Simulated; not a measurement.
# Ge4Hf2Tb2, r2SCAN: a self-consistent calculation at fixed positions

Program: an electronic-structure code (development build), plane waves with its own PAW datasets. The cell is a known structure type with other elements put in, at an estimated volume. It was generated, and needn't be a real material.

## Input

Lengths are in Å, energies in eV and positions fractional. Keys for the starting density, mixing and convergence are left out.

```yaml
crystal:
  lattice:
    - [4.330017, 0.0, 0.0]
    - [2.165009, -8.621655, 0.0]
    - [0.0, 0.0, -4.249053]
  atoms:
    - { symbol: Ge, position: [0.4508, 0.0984, 0.75] }
    - { symbol: Ge, position: [0.5492, 0.9016, 0.25] }
    - { symbol: Ge, position: [0.7482, 0.5036, 0.75] }
    - { symbol: Ge, position: [0.2518, 0.4964, 0.25] }
    - { symbol: Hf, position: [0.3167, 0.3666, 0.75] }
    - { symbol: Hf, position: [0.6833, 0.6334, 0.25] }
    - { symbol: Tb, position: [0.105, 0.79, 0.75] }
    - { symbol: Tb, position: [0.895, 0.21, 0.25] }
kpoints:
  mp_grid: { grid: [4, 2, 4], shift: [0.0, 0.0, 0.5] }
magnetization:
  spin_polarized: false
scf:
  occupations: { method: fermi_dirac }
  lower_state_search: standard
hamiltonian:
  pseudopotentials: { kind: paw }
  xc: r2scan
basis:
  ecutwfc: 500
```

## Result

- Free energy: -68580.1082 eV per cell, -8572.5135 eV per atom (its zero depends on the PAW datasets)
- Energy extrapolated to zero smearing: -68579.9167 eV per cell
- Valence electrons: 146
- k-points at the start of the run: 12
- Spin: not polarised

Electrons near each atom are the smooth valence density's integral over a sphere (radii in Å: Ge 1.40, Hf 1.40, Tb 1.40). The spheres may overlap, only waves up to 11 Å⁻¹ are summed, and the values aren't ionic charges.

| Atom | Electrons |
|---|---|
| Ge 1 | 13.25 |
| Ge 2 | 13.25 |
| Ge 3 | 13.79 |
| Ge 4 | 13.79 |
| Hf 5 | 24.73 |
| Hf 6 | 24.73 |
| Tb 7 | 16.79 |
| Tb 8 | 16.79 |

Long-wave Fourier components of the smooth valence density, as its integral over the cell times exp(-iG·r), in electrons:

| h k l | d, Å | Re | Im |
|---|---|---|---|
| 0 1 0 | 8.622 | -29.0 | 0.00 |
| 0 2 0 | 4.311 | 0.58 | 0.00 |
| 1 0 0 | 4.200 | -16.4 | 0.00 |
| 1 1 0 | 4.200 | -16.4 | 0.00 |
| 0 1 1 | 3.811 | 15.8 | 0.00 |
| 0 1 -1 | 3.811 | -15.8 | 0.00 |
| 1 2 0 | 3.458 | 14.2 | 0.00 |
| 1 -1 0 | 3.458 | 14.2 | 0.00 |
| 0 2 1 | 3.026 | -26.8 | 0.00 |
| 0 2 -1 | 3.026 | 26.8 | 0.00 |
| 1 0 1 | 2.987 | 32.4 | 0.00 |
| 1 0 -1 | 2.987 | -32.4 | 0.00 |
| 1 1 1 | 2.987 | -32.4 | 0.00 |
| 1 1 -1 | 2.987 | 32.4 | 0.00 |

This state isn't known to be the ground state.
